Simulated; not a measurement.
# Sb2Te2S, r2SCAN: a self-consistent calculation at fixed positions

Program: an electronic-structure code (development build), plane waves with its own PAW datasets. The cell is a known structure type with other elements put in, at an estimated volume. It was generated, and needn't be a real material.

## Input

Lengths are in Å, energies in eV and positions fractional. Keys for the starting density, mixing and convergence are left out.

```yaml
crystal:
  lattice:
    - [2.074667, 3.593424, 0.0]
    - [-2.074667, 3.593424, 0.0]
    - [0.0, -2.395616, 9.886866]
  atoms:
    - { symbol: Sb, position: [0.3942, 0.3942, 0.1826] }
    - { symbol: Sb, position: [0.6058, 0.6058, 0.8174] }
    - { symbol: Te, position: [0.7854, 0.7854, 0.3562] }
    - { symbol: Te, position: [0.2146, 0.2146, 0.6438] }
    - { symbol: S, position: [0.0, 0.0, 0.0] }
kpoints:
  mp_grid: { grid: [5, 5, 2], shift: [0.5, 0.5, 0.5] }
magnetization:
  spin_polarized: false
scf:
  occupations: { method: fermi_dirac }
  lower_state_search: "off"
hamiltonian:
  pseudopotentials: { kind: paw }
  xc: r2scan
basis:
  ecutwfc: 500
```

## Result

- Free energy: -27894.4846 eV per cell, -5578.8969 eV per atom (its zero depends on the PAW datasets)
- Energy extrapolated to zero smearing: -27894.4836 eV per cell
- Valence electrons: 68
- k-points at the start of the run: 15
- Spin: not polarised

Electrons near each atom are the smooth valence density's integral over a sphere (radii in Å: Sb 1.40, Te 1.40, S 1.32). The spheres may overlap, only waves up to 11 Å⁻¹ are summed, and the values aren't ionic charges.

| Atom | Electrons |
|---|---|
| Sb 1 | 12.87 |
| Sb 2 | 12.87 |
| Te 3 | 14.08 |
| Te 4 | 14.08 |
| S 5 | 5.17 |

Long-wave Fourier components of the smooth valence density, as its integral over the cell times exp(-iG·r), in electrons:

| h k l | d, Å | Re | Im |
|---|---|---|---|
| 0 0 1 | 9.887 | -1.50 | 0.00 |
| 0 0 2 | 4.943 | -17.2 | 0.00 |
| 0 1 0 | 3.567 | -7.63 | 0.00 |
| 1 0 0 | 3.567 | -7.63 | 0.00 |
| 1 1 -1 | 3.567 | -7.63 | 0.00 |
| 0 1 -1 | 3.492 | -11.1 | 0.00 |
| 1 0 -1 | 3.492 | -11.1 | 0.00 |
| 1 1 0 | 3.492 | -11.1 | 0.00 |
| 0 0 3 | 3.296 | 3.43 | 0.00 |
| 1 1 -2 | 3.234 | -0.97 | 0.00 |
| 0 1 1 | 3.234 | -0.97 | 0.00 |
| 1 0 1 | 3.234 | -0.97 | 0.00 |
| 0 1 -2 | 3.074 | 37.5 | 0.00 |
| 1 0 -2 | 3.074 | 37.5 | 0.00 |

This state isn't known to be the ground state.
